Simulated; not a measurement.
# NaPb2H, r2SCAN: a self-consistent calculation at fixed positions

Program: an electronic-structure code (development build), plane waves with its own PAW datasets. The cell is a known structure type with other elements put in, at an estimated volume. It was generated, and needn't be a real material.

## Input

Lengths are in Å, energies in eV and positions fractional. Keys for the starting density, mixing and convergence are left out.

```yaml
crystal:
  lattice:
    - [0.0, -2.27612, 3.626202]
    - [1.454826, -1.750487, -3.626202]
    - [6.299741, 0.0, 0.0]
  atoms:
    - { symbol: Na, position: [0.0, 0.0, 0.0] }
    - { symbol: Pb, position: [0.5833, 0.1666, 0.2501] }
    - { symbol: Pb, position: [0.4167, 0.8334, 0.7499] }
    - { symbol: H, position: [0.5, 0.0, 0.5] }
kpoints:
  mp_grid: { grid: [5, 5, 3], shift: [0.0, 0.5, 0.5] }
magnetization:
  spin_polarized: false
scf:
  occupations: { method: fermi_dirac }
  lower_state_search: "off"
hamiltonian:
  pseudopotentials: { kind: paw }
  xc: r2scan
basis:
  ecutwfc: 500
```

## Result

- Free energy: -25340.4498 eV per cell, -6335.1125 eV per atom (its zero depends on the PAW datasets)
- Energy extrapolated to zero smearing: -25340.4158 eV per cell
- Valence electrons: 38
- k-points at the start of the run: 24
- Spin: not polarised

Electrons near each atom are the smooth valence density's integral over a sphere (radii in Å: Na 1.40, Pb 1.40, H 0.66). The spheres may overlap, only waves up to 11 Å⁻¹ are summed, and the values aren't ionic charges.

| Atom | Electrons |
|---|---|
| Na 1 | 8.54 |
| Pb 2 | 12.39 |
| Pb 3 | 12.39 |
| H 4 | 1.11 |

Long-wave Fourier components of the smooth valence density, as its integral over the cell times exp(-iG·r), in electrons:

| h k l | d, Å | Re | Im |
|---|---|---|---|
| 0 0 1 | 5.795 | 7.21 | 0.00 |
| 0 1 1 | 3.626 | -9.01 | 0.00 |
| 1 -1 0 | 3.626 | -8.99 | 0.00 |
| 1 0 0 | 3.626 | -8.99 | 0.00 |
| 0 1 0 | 3.410 | 16.1 | 0.00 |
| 1 -1 -1 | 3.410 | 16.1 | 0.00 |
| 1 0 1 | 3.410 | 16.1 | 0.00 |
| 0 0 2 | 2.897 | -7.20 | 0.00 |
| 0 1 2 | 2.821 | 0.08 | 0.00 |
| 1 -1 1 | 2.821 | 0.09 | 0.00 |
| 1 0 -1 | 2.821 | 0.09 | 0.00 |
| 0 1 -1 | 2.536 | 16.2 | 0.00 |
| 1 0 2 | 2.536 | 16.2 | 0.00 |
| 1 -1 -2 | 2.536 | 16.2 | 0.00 |

This state isn't known to be the ground state.
